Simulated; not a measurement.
# Mg6Cd2, r2SCAN: a self-consistent calculation at fixed positions

Program: an electronic-structure code (development build), plane waves with its own PAW datasets. The cell is a known structure type with other elements put in, then strained and with its atoms displaced. It was generated, and needn't be a real material.

## Input

Lengths are in Å, energies in eV and positions fractional. Keys for the starting density, mixing and convergence are left out.

```yaml
crystal:
  lattice:
    - [0.12359, 0.065216, 6.511089]
    - [5.242657, -3.576868, 3.317875]
    - [5.030279, 3.451482, -3.118845]
  atoms:
    - { symbol: Mg, position: [0.503305, 0.9901, 0.489849] }
    - { symbol: Mg, position: [0.93706, 0.005671, 0.451617] }
    - { symbol: Mg, position: [0.543268, 0.479453, 0.063905] }
    - { symbol: Mg, position: [0.937296, 0.541791, 0.95579] }
    - { symbol: Cd, position: [0.486396, 0.066719, 0.003405] }
    - { symbol: Mg, position: [0.494286, 0.489761, 0.489262] }
    - { symbol: Mg, position: [0.955118, 0.484799, 0.44631] }
    - { symbol: Cd, position: [0.0217, 0.983648, 0.010979] }
kpoints:
  mp_grid: { grid: [4, 3, 3], shift: [0.5, 0.0, 0.5] }
magnetization:
  spin_polarized: false
scf:
  occupations: { method: fermi_dirac, width: 0.059 }
  lower_state_search: "off"
hamiltonian:
  pseudopotentials: { kind: paw }
  xc: r2scan
basis:
  ecutwfc: 500
```

## Result

- Free energy: -28092.7531 eV per cell, -3511.5941 eV per atom (its zero depends on the PAW datasets)
- Energy extrapolated to zero smearing: -28092.7220 eV per cell
- Valence electrons: 100
- k-points at the start of the run: 18
- Spin: not polarised

Electrons near each atom are the smooth valence density's integral over a sphere (radii in Å: Mg 1.40, Cd 1.40). The spheres may overlap, only waves up to 11 Å⁻¹ are summed, and the values aren't ionic charges.

| Atom | Electrons |
|---|---|
| Mg 1 | 8.68 |
| Mg 2 | 8.71 |
| Mg 3 | 8.75 |
| Mg 4 | 8.67 |
| Cd 5 | 18.62 |
| Mg 6 | 8.69 |
| Mg 7 | 8.73 |
| Cd 8 | 18.59 |

Long-wave Fourier components of the smooth valence density, as the integral over the cell of the density times exp(-iG·r), in electrons:

| h k l | d, Å | Re | Im |
|---|---|---|---|
| 0 1 0 | 5.904 | 16.7 | -5.47 |
| 0 0 1 | 5.766 | 17.7 | -9.39 |
| 1 1 0 | 5.594 | 0.97 | 3.13 |
| 1 0 -1 | 5.402 | 0.07 | -4.50 |
| 0 1 1 | 5.132 | 15.5 | -3.19 |
| 1 0 0 | 4.846 | -1.41 | 7.28 |
| 1 1 -1 | 4.744 | 0.64 | 8.56 |
| 1 2 0 | 3.565 | 2.85 | 14.2 |
| 0 1 -1 | 3.545 | 15.7 | -2.51 |
| 1 1 1 | 3.544 | 0.19 | -3.48 |
| 1 -1 -1 | 3.503 | 2.28 | -15.2 |
| 1 0 -2 | 3.408 | 0.44 | -9.35 |
| 2 1 -1 | 3.253 | 14.0 | -6.38 |
| 0 2 1 | 3.113 | 9.54 | -19.4 |

This state isn't known to be the ground state.
